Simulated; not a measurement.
# Ga2H6SnO6, a composed functional: a self-consistent calculation at fixed positions

Program: an electronic-structure code (development build), plane waves with its own PAW datasets. The cell is a known structure type with other elements put in, then strained and with its atoms displaced. It was generated, and needn't be a real material.

## Input

Lengths are in Å, energies in eV and positions fractional. Keys for the starting density, mixing and convergence are left out.

```yaml
crystal:
  lattice:
    - [2.859899, 1.660549, 4.531229]
    - [-2.858782, 1.643975, 4.536545]
    - [-0.013795, -3.268251, 4.520717]
  atoms:
    - { symbol: Ga, position: [0.332795, 0.332334, 0.33307] }
    - { symbol: Ga, position: [0.669533, 0.667116, 0.668415] }
    - { symbol: H, position: [0.408151, 0.176469, 0.857709] }
    - { symbol: H, position: [0.858127, 0.408267, 0.174619] }
    - { symbol: H, position: [0.172712, 0.861872, 0.411967] }
    - { symbol: H, position: [0.586711, 0.827251, 0.143366] }
    - { symbol: H, position: [0.14047, 0.588982, 0.825131] }
    - { symbol: H, position: [0.825383, 0.141906, 0.588837] }
    - { symbol: Sn, position: [0.001023, 0.002377, 0.999397] }
    - { symbol: O, position: [0.366027, 0.085608, 0.791553] }
    - { symbol: O, position: [0.789144, 0.367135, 0.086605] }
    - { symbol: O, position: [0.076624, 0.791488, 0.369481] }
    - { symbol: O, position: [0.630255, 0.918083, 0.209087] }
    - { symbol: O, position: [0.212118, 0.628582, 0.919638] }
    - { symbol: O, position: [0.912094, 0.212429, 0.634056] }
kpoints:
  mp_grid: { grid: [4, 4, 4], shift: [0.0, 0.5, 0.5] }
magnetization:
  spin_polarized: false
scf:
  occupations: { method: fermi_dirac }
  lower_state_search: "off"
hamiltonian:
  pseudopotentials: { kind: paw }
  xc: { exchange: r2scan, correlation: pbesol }
basis:
  ecutwfc: 500
```

## Result

- Free energy: -17150.7820 eV per cell, -1143.3855 eV per atom (its zero depends on the PAW datasets)
- Energy extrapolated to zero smearing: -17150.7805 eV per cell
- Valence electrons: 82
- k-points at the start of the run: 32
- Spin: not polarised

Electrons near each atom are the smooth valence density's integral over a sphere (radii in Å: Ga 1.40, H 0.66, Sn 1.40, O 0.95). The spheres may overlap, only waves up to 11 Å⁻¹ are summed, and the values aren't ionic charges.

| Atom | Electrons |
|---|---|
| Ga 1 | 11.93 |
| Ga 2 | 11.94 |
| H 3 | 1.21 |
| H 4 | 1.23 |
| H 5 | 1.08 |
| H 6 | 1.20 |
| H 7 | 1.12 |
| H 8 | 1.17 |
| Sn 9 | 13.23 |
| O 10 | 6.03 |
| O 11 | 6.03 |
| O 12 | 5.99 |
| O 13 | 6.01 |
| O 14 | 5.99 |
| O 15 | 6.01 |

Long-wave Fourier components of the smooth valence density, as its integral over the cell times exp(-iG·r), in electrons:

| h k l | d, Å | Re | Im |
|---|---|---|---|
| 1 0 0 | 4.658 | 4.89 | 0.24 |
| 0 1 0 | 4.642 | 4.74 | -0.45 |
| 0 0 1 | 4.619 | 4.94 | -0.01 |
| 1 1 1 | 4.529 | 30.0 | -0.41 |
| 0 1 1 | 4.002 | 2.28 | -0.26 |
| 1 1 0 | 3.995 | 2.04 | 0.05 |
| 1 0 1 | 3.983 | 2.02 | -0.25 |
| 1 -1 0 | 2.859 | 12.5 | -0.10 |
| 1 0 -1 | 2.853 | 12.1 | -0.35 |
| 0 1 -1 | 2.838 | 12.3 | -0.05 |
| 2 1 1 | 2.804 | -3.07 | -0.40 |
| 1 2 1 | 2.803 | -3.44 | -0.11 |
| 1 1 2 | 2.789 | -3.43 | 0.07 |
| 1 -1 -1 | 2.438 | -6.33 | 0.23 |

This state isn't known to be the ground state.
